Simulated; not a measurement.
# Na2Al2H8, PBE: a self-consistent calculation at fixed positions

Program: an electronic-structure code (development build), plane waves with its own PAW datasets. The cell is a slab in vacuum. It was generated, and needn't be a real material.

## Input

Lengths are in Å, energies in eV and positions fractional. Keys for the starting density, mixing and convergence are left out.

```yaml
crystal:
  lattice:
    - [6.132668, 0.0, 0.0]
    - [-2.508328, -5.565918, 0.0]
    - [0.0, 0.0, 19.63405033]
  atoms:
    - { symbol: Na, position: [0.231513, 0.488741, 0.54387386] }
    - { symbol: Na, position: [0.265933, 0.001618, 0.47315499] }
    - { symbol: Al, position: [0.753347, 0.004345, 0.55098355] }
    - { symbol: Al, position: [0.711688, 0.499176, 0.45407587] }
    - { symbol: H, position: [0.624673, 0.661761, 0.56699386] }
    - { symbol: H, position: [0.262867, 0.835831, 0.56707863] }
    - { symbol: H, position: [0.034898, 0.09694, 0.52915337] }
    - { symbol: H, position: [0.87748, 0.457564, 0.54492066] }
    - { symbol: H, position: [0.884595, 0.775677, 0.4531509] }
    - { symbol: H, position: [0.196591, 0.631454, 0.43292137] }
    - { symbol: H, position: [0.451624, 0.390556, 0.46722082] }
    - { symbol: H, position: [0.602475, 0.02064, 0.49010408] }
kpoints:
  mp_grid: { grid: [3, 3, 1], shift: [0.5, 0.5, 0.0] }
magnetization:
  spin_polarized: false
scf:
  occupations: { method: gaussian, width: 0.0233 }
  lower_state_search: "off"
hamiltonian:
  pseudopotentials: { kind: paw }
  xc: pbe
efield:
  axis: 3
  dipole_correction: true
  amplitude: -0.073
basis:
  ecutwfc: 420
```

## Result

- Free energy: -4169.3228 eV per cell, -347.4436 eV per atom (its zero depends on the PAW datasets)
- Energy extrapolated to zero smearing: -4169.3228 eV per cell
- Valence electrons: 32
- k-points at the start of the run: 5
- Spin: not polarised

Electrons near each atom are the smooth valence density's integral over a sphere (radii in Å: Na 1.40, Al 1.40, H 0.66). The spheres may overlap, only waves up to 11 Å⁻¹ are summed, and the values aren't ionic charges.

| Atom | Electrons |
|---|---|
| Na 1 | 8.34 |
| Na 2 | 8.37 |
| Al 3 | 2.07 |
| Al 4 | 2.12 |
| H 5 | 0.60 |
| H 6 | 0.59 |
| H 7 | 0.70 |
| H 8 | 0.58 |
| H 9 | 0.69 |
| H 10 | 0.56 |
| H 11 | 0.74 |
| H 12 | 0.73 |

Long-wave Fourier components of the smooth valence density, as the integral over the cell of the density times exp(-iG·r), in electrons:

| h k l | d, Å | Re | Im |
|---|---|---|---|
| 0 0 1 | 19.634 | -30.4 | 1.37 |
| 0 0 2 | 9.817 | 26.1 | -2.42 |
| 0 0 3 | 6.545 | -20.1 | 2.93 |
| 1 0 0 | 5.591 | 0.06 | -12.4 |
| 0 1 0 | 5.566 | -0.42 | 1.45 |
| 1 0 1 | 5.377 | 0.45 | 12.4 |
| 1 0 -1 | 5.377 | -0.53 | 11.7 |
| 0 1 1 | 5.355 | 0.20 | -3.46 |
| 0 1 -1 | 5.355 | 0.10 | 1.10 |
| 1 -1 0 | 5.139 | -1.01 | -0.28 |
| 1 -1 1 | 4.972 | -3.02 | 0.34 |
| 1 -1 -1 | 4.972 | 4.86 | 0.54 |
| 0 0 4 | 4.909 | 13.5 | -2.83 |
| 1 0 2 | 4.858 | -0.97 | -11.8 |

This state isn't known to be the ground state.
